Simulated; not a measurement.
# Li4B2Pt6, a composed functional: a self-consistent calculation at fixed positions

Program: an electronic-structure code (development build), plane waves with its own PAW datasets. The cell is disordered. It was generated, and needn't be a real material.

## Input

Lengths are in Å, energies in eV and positions fractional. Keys for the starting density, mixing and convergence are left out.

```yaml
crystal:
  lattice:
    - [6.155619, -0.427342, -0.821862]
    - [0.046306, 5.405266, -0.605403]
    - [-0.221548, 0.552782, 5.560558]
  atoms:
    - { symbol: Li, position: [0.950655, 0.7201, 0.808349] }
    - { symbol: Li, position: [0.047763, 0.751157, 0.269579] }
    - { symbol: Li, position: [0.968092, 0.330094, 0.057761] }
    - { symbol: Li, position: [0.598779, 0.248082, 0.783105] }
    - { symbol: B, position: [0.692878, 0.679778, 0.048251] }
    - { symbol: B, position: [0.389246, 0.623369, 0.262226] }
    - { symbol: Pt, position: [0.695318, 0.87131, 0.424509] }
    - { symbol: Pt, position: [0.806178, 0.40844, 0.448334] }
    - { symbol: Pt, position: [0.289095, 0.544091, 0.632219] }
    - { symbol: Pt, position: [0.107889, 0.094678, 0.60356] }
    - { symbol: Pt, position: [0.40292, 0.209408, 0.332052] }
    - { symbol: Pt, position: [0.379666, 0.902524, 0.959419] }
kpoints:
  mp_grid: { grid: [3, 4, 3], shift: [0.5, 0.0, 0.5] }
magnetization:
  spin_polarized: false
scf:
  occupations: { method: fermi_dirac }
  lower_state_search: "off"
hamiltonian:
  pseudopotentials: { kind: paw }
  xc:
    exchange: { pbe: { weight: 1.0, kappa: 0.98, mu: 0.2126 } }
    correlation: lyp
basis:
  ecutwfc: 420
```

## Result

- Free energy: -76147.1034 eV per cell, -6345.5920 eV per atom (its zero depends on the PAW datasets)
- Energy extrapolated to zero smearing: -76146.9909 eV per cell
- Valence electrons: 126
- k-points at the start of the run: 19
- Spin: not polarised

Electrons near each atom are the smooth valence density's integral over a sphere (radii in Å: Li 1.40, B 1.15, Pt 1.40). The spheres may overlap, only waves up to 11 Å⁻¹ are summed, and the values aren't ionic charges.

| Atom | Electrons |
|---|---|
| Li 1 | 3.09 |
| Li 2 | 3.12 |
| Li 3 | 2.60 |
| Li 4 | 2.89 |
| B 5 | 2.40 |
| B 6 | 2.57 |
| Pt 7 | 17.01 |
| Pt 8 | 16.99 |
| Pt 9 | 16.97 |
| Pt 10 | 17.02 |
| Pt 11 | 17.08 |
| Pt 12 | 17.05 |

Long-wave Fourier components of the smooth valence density, as its integral over the cell times exp(-iG·r), in electrons:

| h k l | d, Å | Re | Im |
|---|---|---|---|
| 1 0 0 | 6.119 | -13.2 | -12.7 |
| 0 0 1 | 5.503 | -38.1 | -2.33 |
| 0 1 0 | 5.433 | 7.76 | -3.57 |
| 1 0 -1 | 4.510 | -27.7 | -22.0 |
| 1 -1 0 | 4.163 | -1.29 | -1.03 |
| 1 1 0 | 3.969 | -10.8 | -10.9 |
| 0 1 -1 | 3.907 | 15.2 | 17.3 |
| 0 1 1 | 3.826 | 3.42 | 13.0 |
| 1 0 1 | 3.771 | 7.81 | 0.41 |
| 1 -1 -1 | 3.502 | -6.95 | -6.49 |
| 1 1 -1 | 3.440 | -4.62 | -25.4 |
| 1 -1 1 | 3.164 | -28.1 | -4.93 |
| 2 0 0 | 3.060 | -15.3 | 15.5 |
| 1 1 1 | 3.036 | 5.17 | 7.64 |

This state isn't known to be the ground state.
